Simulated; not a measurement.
# PrAg2PS4, PBE +U: a self-consistent calculation at fixed positions

Program: an electronic-structure code (development build), plane waves with its own PAW datasets. The cell is a known structure type with other elements put in, at an estimated volume. It was generated, and needn't be a real material.

## Input

Lengths are in Å, energies in eV and positions fractional. Keys for the starting density, mixing and convergence are left out.

```yaml
crystal:
  lattice:
    - [-3.32103594, 3.32103594, 4.08155997]
    - [3.32103594, -3.32103594, 4.08155997]
    - [3.32103594, 3.32103594, -4.08155997]
  symmetry: { detect: false, time_reversal: true }
  atoms:
    - { symbol: Pr, position: [0.5, 0.5, 0.0], spin: 2.0 }
    - { symbol: Ag, position: [0.75, 0.25, 0.5] }
    - { symbol: Ag, position: [0.25, 0.75, 0.5] }
    - { symbol: P, position: [0.0, 0.0, 0.0] }
    - { symbol: S, position: [0.32111, 0.32111, 0.36262] }
    - { symbol: S, position: [0.67889, 0.04151, 0.0] }
    - { symbol: S, position: [0.95849, 0.95849, 0.63738] }
    - { symbol: S, position: [0.04151, 0.67889, 0.0] }
kpoints:
  mp_grid: { grid: [4, 4, 4], shift: [0.5, 0.5, 0.5] }
magnetization:
  spin_polarized: true
scf:
  occupations: { method: fermi_dirac }
  lower_state_search: "off"
hamiltonian:
  pseudopotentials: { kind: paw }
  xc: pbe
  hubbard:
    projectors: all-electron-ortho-atomic
    sites:
      - { l: f, u_eff: 4.91, site: 0 }
      - { l: p, u_eff: 0.0, site: 4 }
      - { l: p, u_eff: 0.0, site: 5 }
      - { l: p, u_eff: 0.0, site: 6 }
      - { l: p, u_eff: 0.0, site: 7 }
    v: [{ species: [Pr, S], l: [f, p], v: 0.21, r_cut: 3.844 }]
basis:
  ecutwfc: 420
```

## Result

- Free energy: -26482.1626 eV per cell, -3310.2703 eV per atom (its zero depends on the PAW datasets)
- Energy extrapolated to zero smearing: -26482.0986 eV per cell
- Valence electrons: 80
- k-points at the start of the run: 32
- Spin: collinear
- Total spin moment of the cell: about 3.1 μB

Electrons near each atom are the smooth valence density's integral over a sphere (radii in Å: Pr 1.40, Ag 1.40, P 1.39, S 1.32). The spheres may overlap, only waves up to 11 Å⁻¹ are summed, and the values aren't ionic charges. The spin moments are the program's own, from other spheres that don't overlap.

| Atom | Electrons | Spin moment, μB |
|---|---|---|
| Pr 1 | 10.50 | 2.85 |
| Ag 2 | 18.02 | 0.00 |
| Ag 3 | 18.02 | 0.00 |
| P 4 | 5.58 | 0.02 |
| S 5 | 5.50 | 0.00 |
| S 6 | 5.50 | 0.00 |
| S 7 | 5.50 | 0.00 |
| S 8 | 5.50 | 0.00 |

Long-wave Fourier components of the smooth valence density, as its integral over the cell times exp(-iG·r), in electrons:

| h k l | d, Å | Re | Im |
|---|---|---|---|
| 0 1 0 | 5.152 | -1.13 | 0.00 |
| 0 1 -1 | 5.152 | -1.13 | 0.00 |
| 1 0 0 | 5.152 | -1.14 | 0.00 |
| 1 0 -1 | 5.152 | -1.14 | 0.00 |
| 0 0 1 | 4.697 | -16.7 | 0.00 |
| 1 -1 0 | 4.697 | -16.7 | 0.01 |
| 1 1 -1 | 4.082 | -22.1 | 0.00 |
| 1 -1 1 | 3.321 | 27.7 | 0.00 |
| 1 -1 -1 | 3.321 | 27.7 | 0.00 |
| 0 2 -1 | 3.081 | 33.1 | -8.87 |
| 1 1 0 | 3.081 | 33.1 | 8.87 |
| 1 1 -2 | 3.081 | 33.1 | 8.87 |
| 2 0 -1 | 3.081 | 33.1 | -8.86 |
| 0 1 1 | 2.791 | -5.54 | 4.94 |

This state isn't known to be the ground state. An open f shell has many self-consistent states, and a run often ends in a higher one.
